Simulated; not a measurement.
# Re2Si2Tl2, HSE06: a self-consistent calculation at fixed positions

Program: an electronic-structure code (development build), plane waves with its own PAW datasets. The cell is a known structure type with other elements put in, at an estimated volume. It was generated, and needn't be a real material.

## Input

Lengths are in Å, energies in eV and positions fractional. Keys for the starting density, mixing and convergence are left out.

```yaml
crystal:
  lattice:
    - [3.451809, 0.0, 0.0]
    - [0.0, 3.451809, 0.0]
    - [0.0, 0.0, 8.703546]
  atoms:
    - { symbol: Re, position: [0.75, 0.75, 0.73063] }
    - { symbol: Re, position: [0.25, 0.25, 0.26937] }
    - { symbol: Si, position: [0.25, 0.25, 0.9146] }
    - { symbol: Si, position: [0.75, 0.75, 0.0854] }
    - { symbol: Tl, position: [0.75, 0.75, 0.4152] }
    - { symbol: Tl, position: [0.25, 0.25, 0.5848] }
kpoints:
  mp_grid: { grid: [4, 4, 1], shift: [0, 0, 0] }
magnetization:
  spin_polarized: false
scf:
  occupations: { method: fermi_dirac }
hamiltonian:
  pseudopotentials: { kind: paw }
  xc: hse06
basis:
  ecutwfc: 420
```

## Result

The hybrid ran on the mesh above. Its free energy and density were then corrected to a 5×5×2 mesh, by adding the change that a PBE run showed between the two meshes.

- Free energy: -45899.2653 eV per cell, -7649.8776 eV per atom (its zero depends on the PAW datasets)
- Valence electrons: 64
- k-points at the start of the run: 6
- Spin: not polarised

Electrons near each atom are the smooth valence density's integral over a sphere (radii in Å: Re 1.40, Si 1.40, Tl 1.40). The spheres may overlap, only waves up to 11 Å⁻¹ are summed, and the values aren't ionic charges.

| Atom | Electrons |
|---|---|
| Re 1 | 13.56 |
| Re 2 | 13.56 |
| Si 3 | 3.03 |
| Si 4 | 3.03 |
| Tl 5 | 11.83 |
| Tl 6 | 11.83 |

Long-wave Fourier components of the smooth valence density, as its integral over the cell times exp(-iG·r), in electrons:

| h k l | d, Å | Re | Im |
|---|---|---|---|
| 0 0 1 | 8.704 | -18.1 | 0.00 |
| 0 0 2 | 4.352 | -10.5 | 0.00 |
| 0 1 1 | 3.209 | -8.73 | 0.00 |
| 0 1 -1 | 3.209 | 8.73 | 0.00 |
| 1 0 1 | 3.209 | -8.73 | 0.00 |
| 1 0 -1 | 3.209 | 8.73 | 0.00 |
| 0 0 3 | 2.901 | 5.89 | 0.00 |
| 0 1 2 | 2.704 | -5.98 | 0.00 |
| 0 1 -2 | 2.704 | 5.98 | 0.00 |
| 1 0 2 | 2.704 | -5.98 | 0.00 |
| 1 0 -2 | 2.704 | 5.98 | 0.00 |
| 1 1 0 | 2.441 | -24.0 | 0.00 |
| 1 -1 0 | 2.441 | 24.0 | 0.00 |
| 1 1 1 | 2.350 | 9.66 | 0.00 |

This state isn't known to be the ground state.
